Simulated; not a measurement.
# Br, a composed functional: a self-consistent calculation at fixed positions

Program: an electronic-structure code (development build), plane waves with its own PAW datasets. The system is an isolated atom, molecule or cluster in a periodic box.

## Input

Lengths are in Å, energies in eV and positions fractional. Keys for the starting density, mixing and convergence are left out.

```yaml
crystal:
  lattice:
    - [8.137618, 0.0, 0.0]
    - [0.0, 8.002875, 0.0]
    - [0.0, 0.0, 8.292027]
  atoms:
    - { symbol: Br, position: [0.5, 0.5, 0.5], spin: 1.0 }
kpoints:
  mp_grid: { grid: [1, 1, 1], shift: [0.0, 0.0, 0.0] }
magnetization:
  spin_polarized: true
scf:
  occupations: { method: fermi_dirac, width: 0.0462 }
hamiltonian:
  pseudopotentials: { kind: paw }
  xc: { exchange: r2scan, correlation: pbe }
basis:
  ecutwfc: 500
```

## Result

- Free energy: -2791.0944 eV per cell, -2791.0944 eV per atom (its zero depends on the PAW datasets)
- Energy extrapolated to zero smearing: -2791.0944 eV per cell
- Valence electrons: 7
- k-points at the start of the run: 1 (the crystal's symmetry wasn't imposed)
- Spin: collinear
- Total spin moment of the cell: about 1.0 μB

Electrons near each atom are the smooth valence density's integral over a sphere (radii in Å: Br 1.40). The spheres may overlap, only waves up to 11 Å⁻¹ are summed, and the values aren't ionic charges. The spin moments are the program's own, from other spheres that don't overlap.

| Atom | Electrons | Spin moment, μB |
|---|---|---|
| Br 1 | 5.75 | 1.00 |

Long-wave Fourier components of the smooth valence density, as its integral over the cell times exp(-iG·r), in electrons:

| h k l | d, Å | Re | Im |
|---|---|---|---|
| 0 0 1 | 8.292 | -6.19 | 0.00 |
| 1 0 0 | 8.138 | -6.17 | 0.00 |
| 0 1 0 | 8.003 | -6.15 | 0.00 |
| 1 0 1 | 5.808 | 5.38 | 0.00 |
| 1 0 -1 | 5.808 | 5.54 | 0.00 |
| 0 1 1 | 5.758 | 5.53 | 0.00 |
| 0 1 -1 | 5.758 | 5.36 | 0.00 |
| 1 1 0 | 5.706 | 5.33 | 0.00 |
| 1 -1 0 | 5.706 | 5.51 | 0.00 |
| 1 1 1 | 4.701 | -4.73 | 0.00 |
| 1 1 -1 | 4.701 | -4.72 | 0.00 |
| 1 -1 1 | 4.701 | -4.74 | 0.00 |
| 1 -1 -1 | 4.701 | -5.04 | 0.00 |
| 0 0 2 | 4.146 | 4.31 | 0.00 |

This state isn't known to be the ground state.
